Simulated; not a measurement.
# CaO, r2SCAN: a self-consistent calculation at fixed positions

Program: an electronic-structure code (development build), plane waves with its own PAW datasets. The cell matches entry 9006719 of the Crystallography Open Database, at 1.000 times its volume per atom.

## Input

Lengths are in Å, energies in eV and positions fractional. Keys for the starting density, mixing and convergence are left out.

```yaml
crystal:
  lattice:
    - [0.0, 2.44884042, 2.44884042]
    - [2.44884042, 0.0, 2.44884042]
    - [2.44884042, 2.44884042, 0.0]
  atoms:
    - { symbol: Ca, position: [0.0, 0.0, 0.0] }
    - { symbol: O, position: [0.5, 0.5, 0.5] }
kpoints:
  mp_grid: { grid: [6, 6, 6], shift: [0.0, 0.0, 0.0] }
magnetization:
  spin_polarized: false
scf:
  occupations: { method: fermi_dirac, width: 0.1026 }
  lower_state_search: "off"
hamiltonian:
  pseudopotentials: { kind: paw }
  xc: r2scan
basis:
  ecutwfc: 500
```

## Result

- Free energy: -2394.0554 eV per cell, -1197.0277 eV per atom (its zero depends on the PAW datasets)
- Energy extrapolated to zero smearing: -2394.0554 eV per cell
- Valence electrons: 16
- k-points at the start of the run: 16
- Spin: not polarised

Electrons near each atom are the smooth valence density's integral over a sphere (radii in Å: Ca 1.40, O 0.95). The spheres may overlap, only waves up to 11 Å⁻¹ are summed, and the values aren't ionic charges.

| Atom | Electrons |
|---|---|
| Ca 1 | 8.55 |
| O 2 | 5.67 |

Long-wave Fourier components of the smooth valence density, as its integral over the cell times exp(-iG·r), in electrons:

| h k l | d, Å | Re | Im |
|---|---|---|---|
| 0 0 1 | 2.828 | 0.95 | 0.00 |
| 0 1 0 | 2.828 | 0.95 | 0.00 |
| 1 0 0 | 2.828 | 0.95 | 0.00 |
| 1 1 1 | 2.828 | 0.95 | 0.00 |
| 0 1 1 | 2.449 | 8.59 | 0.00 |
| 1 0 1 | 2.449 | 8.59 | 0.00 |
| 1 1 0 | 2.449 | 8.59 | 0.00 |
| 1 2 1 | 1.732 | 5.12 | 0.00 |
| 2 1 1 | 1.732 | 5.12 | 0.00 |
| 0 1 -1 | 1.732 | 5.12 | 0.00 |
| 1 0 -1 | 1.732 | 5.12 | 0.00 |
| 1 1 2 | 1.732 | 5.12 | 0.00 |
| 1 -1 0 | 1.732 | 5.12 | 0.00 |
| 0 1 2 | 1.477 | 0.25 | 0.00 |

This state isn't known to be the ground state.
